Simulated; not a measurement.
# Pr4Pd4In4, r2SCAN: a self-consistent calculation at fixed positions

Program: an electronic-structure code (development build), plane waves with its own PAW datasets. The cell is a known structure type with other elements put in, then strained and with its atoms displaced. It was generated, and needn't be a real material.

## Input

Lengths are in Å, energies in eV and positions fractional. Keys for the starting density, mixing and convergence are left out.

```yaml
crystal:
  lattice:
    - [7.569705, 0.044847, 0.028721]
    - [0.028078, 4.820626, 0.035154]
    - [0.030658, 0.059935, 8.138182]
  atoms:
    - { symbol: Pr, position: [0.994852, 0.260043, 0.701063] }
    - { symbol: Pr, position: [0.50558, 0.759028, 0.190835] }
    - { symbol: Pr, position: [0.501519, 0.239828, 0.808421] }
    - { symbol: Pr, position: [0.005294, 0.761477, 0.298854] }
    - { symbol: Pd, position: [0.188801, 0.257608, 0.080429] }
    - { symbol: Pd, position: [0.297922, 0.758859, 0.584278] }
    - { symbol: Pd, position: [0.69879, 0.241895, 0.402181] }
    - { symbol: Pd, position: [0.79181, 0.757448, 0.911213] }
    - { symbol: In, position: [0.299227, 0.264383, 0.406443] }
    - { symbol: In, position: [0.202667, 0.769037, 0.913543] }
    - { symbol: In, position: [0.799243, 0.247041, 0.082333] }
    - { symbol: In, position: [0.695386, 0.753965, 0.585758] }
kpoints:
  mp_grid: { grid: [3, 4, 3], shift: [0.5, 0.5, 0.5] }
magnetization:
  spin_polarized: false
scf:
  occupations: { method: fermi_dirac }
  lower_state_search: standard
hamiltonian:
  pseudopotentials: { kind: paw }
  xc: r2scan
basis:
  ecutwfc: 500
```

## Result

- Free energy: -78188.3926 eV per cell, -6515.6994 eV per atom (its zero depends on the PAW datasets)
- Energy extrapolated to zero smearing: -78187.6791 eV per cell
- Valence electrons: 176
- k-points at the start of the run: 18
- Spin: not polarised

Electrons near each atom are the smooth valence density's integral over a sphere (radii in Å: Pr 1.40, Pd 1.40, In 1.40). The spheres may overlap, only waves up to 11 Å⁻¹ are summed, and the values aren't ionic charges.

| Atom | Electrons |
|---|---|
| Pr 1 | 10.32 |
| Pr 2 | 10.34 |
| Pr 3 | 10.33 |
| Pr 4 | 10.33 |
| Pd 5 | 17.28 |
| Pd 6 | 17.25 |
| Pd 7 | 17.26 |
| Pd 8 | 17.29 |
| In 9 | 11.56 |
| In 10 | 11.59 |
| In 11 | 11.62 |
| In 12 | 11.56 |

Long-wave Fourier components of the smooth valence density, as the integral over the cell of the density times exp(-iG·r), in electrons:

| h k l | d, Å | Re | Im |
|---|---|---|---|
| 0 0 1 | 8.137 | 2.48 | -0.66 |
| 1 0 0 | 7.569 | -0.15 | 0.86 |
| 1 0 1 | 5.563 | 15.6 | 0.76 |
| 1 0 -1 | 5.522 | 15.1 | 1.24 |
| 0 1 0 | 4.820 | 3.53 | -0.03 |
| 0 1 1 | 4.174 | -19.0 | -0.67 |
| 0 1 -1 | 4.121 | 20.4 | -2.26 |
| 1 1 0 | 4.087 | -0.27 | -0.50 |
| 0 0 2 | 4.069 | 18.3 | 2.31 |
| 1 -1 0 | 4.044 | -1.44 | 3.11 |
| 2 0 0 | 3.785 | -43.9 | -4.11 |
| 1 1 1 | 3.677 | -12.2 | -3.39 |
| 1 -1 -1 | 3.634 | 14.0 | 0.84 |
| 1 1 -1 | 3.629 | -17.0 | -0.09 |

This state isn't known to be the ground state. Spin polarisation was switched off, and a magnetic state may lie much lower.
